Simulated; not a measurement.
# CMg, a composed functional: a self-consistent calculation at fixed positions

Program: an electronic-structure code (development build), plane waves with its own PAW datasets. The cell is a known structure type with other elements put in, then strained and with its atoms displaced. It was generated, and needn't be a real material.

## Input

Lengths are in Å, energies in eV and positions fractional. Keys for the starting density, mixing and convergence are left out.

```yaml
crystal:
  lattice:
    - [-0.000186, 2.343854, 2.370526]
    - [2.387101, 0.017725, 2.352615]
    - [2.280822, 2.219664, 0.124004]
  atoms:
    - { symbol: C, position: [0.004171, 0.935046, 0.066801] }
    - { symbol: Mg, position: [0.563274, 0.470513, 0.488776] }
kpoints:
  mp_grid: { grid: [4, 4, 5], shift: [0, 0, 0] }
magnetization:
  spin_polarized: false
scf:
  occupations: { method: fermi_dirac }
hamiltonian:
  pseudopotentials: { kind: paw }
  xc:
    exchange: pbe
    correlation: pbe
    exx: { coeff: 0.328, omega: 0.15 }
basis:
  ecutwfc: 420
```

## Result

The hybrid ran on the mesh above. Its free energy and density were then corrected to a 7×7×7 mesh, by adding the change that a PBE run showed between the two meshes.

- Free energy: -2171.6172 eV per cell, -1085.8086 eV per atom (its zero depends on the PAW datasets)
- Valence electrons: 14
- k-points at the start of the run: 42
- Spin: not polarised

Electrons near each atom are the smooth valence density's integral over a sphere (radii in Å: C 1.06, Mg 1.40). The spheres may overlap, only waves up to 11 Å⁻¹ are summed, and the values aren't ionic charges.

| Atom | Electrons |
|---|---|
| C 1 | 3.44 |
| Mg 2 | 9.41 |

Long-wave Fourier components of the smooth valence density, as its integral over the cell times exp(-iG·r), in electrons:

| h k l | d, Å | Re | Im |
|---|---|---|---|
| 1 0 0 | 2.712 | -4.25 | 2.60 |
| 1 1 1 | 2.710 | -4.71 | 0.89 |
| 0 1 0 | 2.680 | -4.82 | -0.44 |
| 0 0 1 | 2.521 | -4.85 | -1.25 |
| 0 1 1 | 2.330 | 7.64 | 1.57 |
| 1 1 0 | 2.294 | 7.45 | -0.74 |
| 1 0 1 | 2.268 | 7.17 | -2.61 |
| 1 2 1 | 1.675 | 5.60 | 0.44 |
| 2 1 1 | 1.667 | 4.87 | -2.61 |
| 1 -1 0 | 1.666 | 4.74 | -3.02 |
| 1 0 -1 | 1.597 | 4.87 | -1.96 |
| 1 1 2 | 1.587 | 5.34 | -0.60 |
| 0 1 -1 | 1.564 | 5.10 | 0.95 |
| 0 2 1 | 1.429 | -3.69 | -1.74 |

This state isn't known to be the ground state.
